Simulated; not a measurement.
# Ni5Dy, PBE: a self-consistent calculation at fixed positions

Program: an electronic-structure code (development build), plane waves with its own PAW datasets. The cell is a slab in vacuum. It was generated, and needn't be a real material.

## Input

Lengths are in Å, energies in eV and positions fractional. Keys for the starting density, mixing and convergence are left out.

```yaml
crystal:
  lattice:
    - [5.001609, 0.0, 0.0]
    - [-2.315015, 4.217617, 0.0]
    - [0.0, 0.0, 13.708622]
  atoms:
    - { symbol: Ni, position: [0.479595, 0.984074, 0.073381] }
    - { symbol: Ni, position: [0.465944, 0.47597, 0.075001] }
    - { symbol: Ni, position: [0.983902, 0.45316, 0.07577] }
    - { symbol: Dy, position: [0.943138, 0.956807, 0.228954] }
    - { symbol: Ni, position: [0.264417, 0.628742, 0.232696] }
    - { symbol: Ni, position: [0.618202, 0.306207, 0.230265] }
kpoints:
  mp_grid: { grid: [4, 4, 1], shift: [0.5, 0.0, 0.0] }
magnetization:
  spin_polarized: true
scf:
  occupations: { method: fermi_dirac, width: 0.0456 }
hamiltonian:
  pseudopotentials: { kind: paw }
  xc: pbe
basis:
  ecutwfc: 420
```

## Result

- Free energy: -39799.9439 eV per cell, -6633.3240 eV per atom (its zero depends on the PAW datasets)
- Energy extrapolated to zero smearing: -39799.8866 eV per cell
- Valence electrons: 110
- k-points at the start of the run: 8
- Spin: collinear
- Total spin moment of the cell: about 7.2 μB

Electrons near each atom are the smooth valence density's integral over a sphere (radii in Å: Ni 1.38, Dy 1.40). The spheres may overlap, only waves up to 11 Å⁻¹ are summed, and the values aren't ionic charges. The spin moments are the program's own, from other spheres that don't overlap.

| Atom | Electrons | Spin moment, μB |
|---|---|---|
| Ni 1 | 17.47 | 0.67 |
| Ni 2 | 17.50 | 0.67 |
| Ni 3 | 17.44 | 0.62 |
| Dy 4 | 17.77 | 4.64 |
| Ni 5 | 17.43 | 0.43 |
| Ni 6 | 17.43 | 0.41 |

Long-wave Fourier components of the smooth valence density, as its integral over the cell times exp(-iG·r), in electrons:

| h k l | d, Å | Re | Im |
|---|---|---|---|
| 0 0 1 | 13.709 | 54.1 | -78.5 |
| 0 0 2 | 6.854 | -20.2 | -53.5 |
| 0 0 3 | 4.569 | -9.55 | -2.37 |
| 1 0 0 | 4.385 | -13.6 | -3.32 |
| 1 -1 0 | 4.218 | -16.1 | 2.13 |
| 0 1 0 | 4.218 | -16.1 | -4.50 |
| 1 0 1 | 4.176 | -14.4 | 2.28 |
| 1 0 -1 | 4.176 | -11.7 | -8.15 |
| 1 -1 1 | 4.032 | -12.8 | 10.6 |
| 1 -1 -1 | 4.032 | -13.4 | -5.05 |
| 0 1 1 | 4.031 | -14.3 | 3.70 |
| 0 1 -1 | 4.031 | -10.9 | -12.9 |
| 1 0 2 | 3.693 | -12.0 | 8.57 |
| 1 0 -2 | 3.693 | -7.59 | -13.1 |

This state isn't known to be the ground state. An open f shell has many self-consistent states, and a run often ends in a higher one.
